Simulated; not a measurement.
# Cu6I6, PBE: a self-consistent calculation at fixed positions

Program: an electronic-structure code (development build), plane waves with its own PAW datasets. The cell is disordered. It was generated, and needn't be a real material.

## Input

Lengths are in Å, energies in eV and positions fractional. Keys for the starting density, mixing and convergence are left out.

```yaml
crystal:
  lattice:
    - [7.345556, 0.624247, 1.281728]
    - [0.478857, 5.941019, -1.95176]
    - [-1.210996, -0.060051, 7.565817]
  atoms:
    - { symbol: Cu, position: [0.853614, 0.455985, 0.969586] }
    - { symbol: I, position: [0.721274, 0.93222, 0.238154] }
    - { symbol: Cu, position: [0.088378, 0.585108, 0.290185] }
    - { symbol: I, position: [0.925196, 0.702018, 0.686857] }
    - { symbol: I, position: [0.626102, 0.455317, 0.445545] }
    - { symbol: Cu, position: [0.178058, 0.041625, 0.906736] }
    - { symbol: I, position: [0.53702, 0.735812, 0.863416] }
    - { symbol: Cu, position: [0.348154, 0.876567, 0.517085] }
    - { symbol: I, position: [0.46317, 0.368971, 0.060054] }
    - { symbol: I, position: [0.670846, 0.118626, 0.668998] }
    - { symbol: Cu, position: [0.259327, 0.393807, 0.721028] }
    - { symbol: Cu, position: [0.063191, 0.154243, 0.380294] }
kpoints:
  mp_grid: { grid: [3, 3, 3], shift: [0.0, 0.0, 0.0] }
magnetization:
  spin_polarized: false
scf:
  occupations: { method: fermi_dirac }
  lower_state_search: "off"
hamiltonian:
  pseudopotentials: { kind: paw }
  xc: pbe
basis:
  ecutwfc: 420
```

## Result

- Free energy: -84817.9695 eV per cell, -7068.1641 eV per atom (its zero depends on the PAW datasets)
- Energy extrapolated to zero smearing: -84817.8386 eV per cell
- Valence electrons: 216
- k-points at the start of the run: 14
- Spin: not polarised

Electrons near each atom are the smooth valence density's integral over a sphere (radii in Å: Cu 1.40, I 1.40). The spheres may overlap, only waves up to 11 Å⁻¹ are summed, and the values aren't ionic charges.

| Atom | Electrons |
|---|---|
| Cu 1 | 17.98 |
| I 2 | 15.01 |
| Cu 3 | 17.92 |
| I 4 | 15.01 |
| I 5 | 15.04 |
| Cu 6 | 17.94 |
| I 7 | 15.06 |
| Cu 8 | 17.98 |
| I 9 | 15.03 |
| I 10 | 15.04 |
| Cu 11 | 17.96 |
| Cu 12 | 17.93 |

Long-wave Fourier components of the smooth valence density, as its integral over the cell times exp(-iG·r), in electrons:

| h k l | d, Å | Re | Im |
|---|---|---|---|
| 1 0 0 | 7.436 | 2.19 | -4.60 |
| 0 0 1 | 7.233 | -8.56 | 16.2 |
| 0 1 0 | 5.891 | -11.8 | -3.62 |
| 0 1 -1 | 5.551 | -12.5 | -8.41 |
| 1 0 1 | 5.317 | 5.13 | -7.64 |
| 1 0 -1 | 5.062 | -10.5 | 21.8 |
| 1 1 0 | 4.889 | -11.7 | -11.0 |
| 1 1 -1 | 4.598 | -15.8 | 1.63 |
| 1 -1 0 | 4.386 | 3.80 | -6.06 |
| 1 -1 1 | 4.312 | 24.5 | -5.87 |
| 0 1 1 | 3.971 | -15.7 | -5.54 |
| 2 0 0 | 3.718 | -6.32 | -22.2 |
| 0 1 -2 | 3.668 | -0.02 | -16.1 |
| 1 1 1 | 3.661 | -2.78 | -15.4 |

This state isn't known to be the ground state.
